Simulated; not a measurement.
# ErNiGa, r2SCAN: a self-consistent calculation at fixed positions

Program: an electronic-structure code (development build), plane waves with its own PAW datasets. The cell is a known structure type with other elements put in, at an estimated volume. It was generated, and needn't be a real material.

## Input

Lengths are in Å, energies in eV and positions fractional. Keys for the starting density, mixing and convergence are left out.

```yaml
crystal:
  lattice:
    - [0.0, 2.980681, 2.980681]
    - [2.980681, 0.0, 2.980681]
    - [2.980681, 2.980681, 0.0]
  atoms:
    - { symbol: Er, position: [0.5, 0.5, 0.5] }
    - { symbol: Ni, position: [0.25, 0.25, 0.25] }
    - { symbol: Ga, position: [0.0, 0.0, 0.0] }
kpoints:
  mp_grid: { grid: [5, 5, 5], shift: [0.0, 0.0, 0.0] }
magnetization:
  spin_polarized: false
scf:
  occupations: { method: fermi_dirac }
  lower_state_search: standard
hamiltonian:
  pseudopotentials: { kind: paw }
  xc: r2scan
basis:
  ecutwfc: 500
```

## Result

- Free energy: -21733.2160 eV per cell, -7244.4053 eV per atom (its zero depends on the PAW datasets)
- Energy extrapolated to zero smearing: -21733.0387 eV per cell
- Valence electrons: 53
- k-points at the start of the run: 63 (the crystal's symmetry wasn't imposed)
- Spin: not polarised

Electrons near each atom are the smooth valence density's integral over a sphere (radii in Å: Er 1.40, Ni 1.38, Ga 1.40). The spheres may overlap, only waves up to 11 Å⁻¹ are summed, and the values aren't ionic charges.

| Atom | Electrons |
|---|---|
| Er 1 | 20.26 |
| Ni 2 | 18.06 |
| Ga 3 | 12.32 |

Long-wave Fourier components of the smooth valence density, as the integral over the cell of the density times exp(-iG·r), in electrons:

| h k l | d, Å | Re | Im |
|---|---|---|---|
| 0 0 1 | 3.442 | -6.00 | -14.5 |
| 0 1 0 | 3.442 | -6.00 | -14.5 |
| 1 0 0 | 3.442 | -6.00 | -14.5 |
| 1 1 1 | 3.442 | -6.00 | 14.5 |
| 0 1 1 | 2.981 | 9.90 | 0.00 |
| 1 0 1 | 2.981 | 9.90 | 0.00 |
| 1 1 0 | 2.981 | 9.90 | 0.00 |
| 0 1 -1 | 2.108 | 28.9 | 0.00 |
| 1 0 -1 | 2.108 | 28.9 | 0.00 |
| 1 1 2 | 2.108 | 28.9 | 0.00 |
| 1 2 1 | 2.108 | 28.9 | 0.00 |
| 1 -1 0 | 2.108 | 28.9 | 0.00 |
| 2 1 1 | 2.108 | 28.9 | 0.00 |
| 0 1 2 | 1.797 | -2.62 | 9.48 |

This state isn't known to be the ground state. Spin polarisation was switched off, and a magnetic state may lie much lower.
